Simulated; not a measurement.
# IrRb2F6, PBE: a self-consistent calculation at fixed positions

Program: an electronic-structure code (development build), plane waves with its own PAW datasets. The cell is strained, with displaced atoms. It was generated, and needn't be a real material.

## Input

Lengths are in Å, energies in eV and positions fractional. Keys for the starting density, mixing and convergence are left out.

```yaml
crystal:
  lattice:
    - [2.972257, 5.215827, -0.011091]
    - [-2.970837, 5.215007, 0.011002]
    - [-0.017735, -4.1e-05, 4.843498]
  atoms:
    - { symbol: Ir, position: [0.98557, 0.010011, 0.499235] }
    - { symbol: Rb, position: [0.668809, 0.696906, 0.245543] }
    - { symbol: Rb, position: [0.347662, 0.322952, 0.81301] }
    - { symbol: F, position: [0.152719, 0.194342, 0.30794] }
    - { symbol: F, position: [0.703958, 0.158515, 0.256643] }
    - { symbol: F, position: [0.133147, 0.741064, 0.284359] }
    - { symbol: F, position: [0.294535, 0.854467, 0.713036] }
    - { symbol: F, position: [0.874074, 0.818274, 0.681121] }
    - { symbol: F, position: [0.868711, 0.291508, 0.691532] }
kpoints:
  mp_grid: { grid: [4, 4, 4], shift: [0.0, 0.0, 0.0] }
magnetization:
  spin_polarized: false
scf:
  occupations: { method: fermi_dirac, width: 0.0219 }
  lower_state_search: "off"
hamiltonian:
  pseudopotentials: { kind: paw }
  xc: pbe
basis:
  ecutwfc: 420
```

## Result

- Free energy: -23320.8565 eV per cell, -2591.2063 eV per atom (its zero depends on the PAW datasets)
- Energy extrapolated to zero smearing: -23320.8405 eV per cell
- Valence electrons: 77
- k-points at the start of the run: 36
- Spin: not polarised

Electrons near each atom are the smooth valence density's integral over a sphere (radii in Å: Ir 1.40, Rb 1.40, F 0.96). The spheres may overlap, only waves up to 11 Å⁻¹ are summed, and the values aren't ionic charges.

| Atom | Electrons |
|---|---|
| Ir 1 | 17.84 |
| Rb 2 | 7.46 |
| Rb 3 | 7.45 |
| F 4 | 6.70 |
| F 5 | 6.78 |
| F 6 | 6.88 |
| F 7 | 6.76 |
| F 8 | 6.81 |
| F 9 | 6.88 |

Long-wave Fourier components of the smooth valence density, as its integral over the cell times exp(-iG·r), in electrons:

| h k l | d, Å | Re | Im |
|---|---|---|---|
| 1 1 0 | 5.215 | 16.2 | 0.78 |
| 1 0 0 | 5.164 | 20.0 | 0.76 |
| 0 1 0 | 5.163 | 19.0 | -0.88 |
| 0 0 1 | 4.843 | -21.1 | -1.23 |
| 1 1 -1 | 3.549 | -13.4 | 1.65 |
| 1 1 1 | 3.549 | -12.5 | 3.34 |
| 1 0 -1 | 3.544 | -19.7 | -2.34 |
| 0 1 1 | 3.544 | -13.7 | -2.18 |
| 1 0 1 | 3.522 | -14.3 | -1.77 |
| 0 1 -1 | 3.521 | -14.3 | -0.34 |
| 2 1 0 | 3.001 | 8.03 | 1.09 |
| 1 2 0 | 3.001 | 8.61 | 1.17 |
| 1 -1 0 | 2.971 | 8.67 | -0.23 |
| 2 2 0 | 2.608 | -3.80 | 3.05 |

This state isn't known to be the ground state.
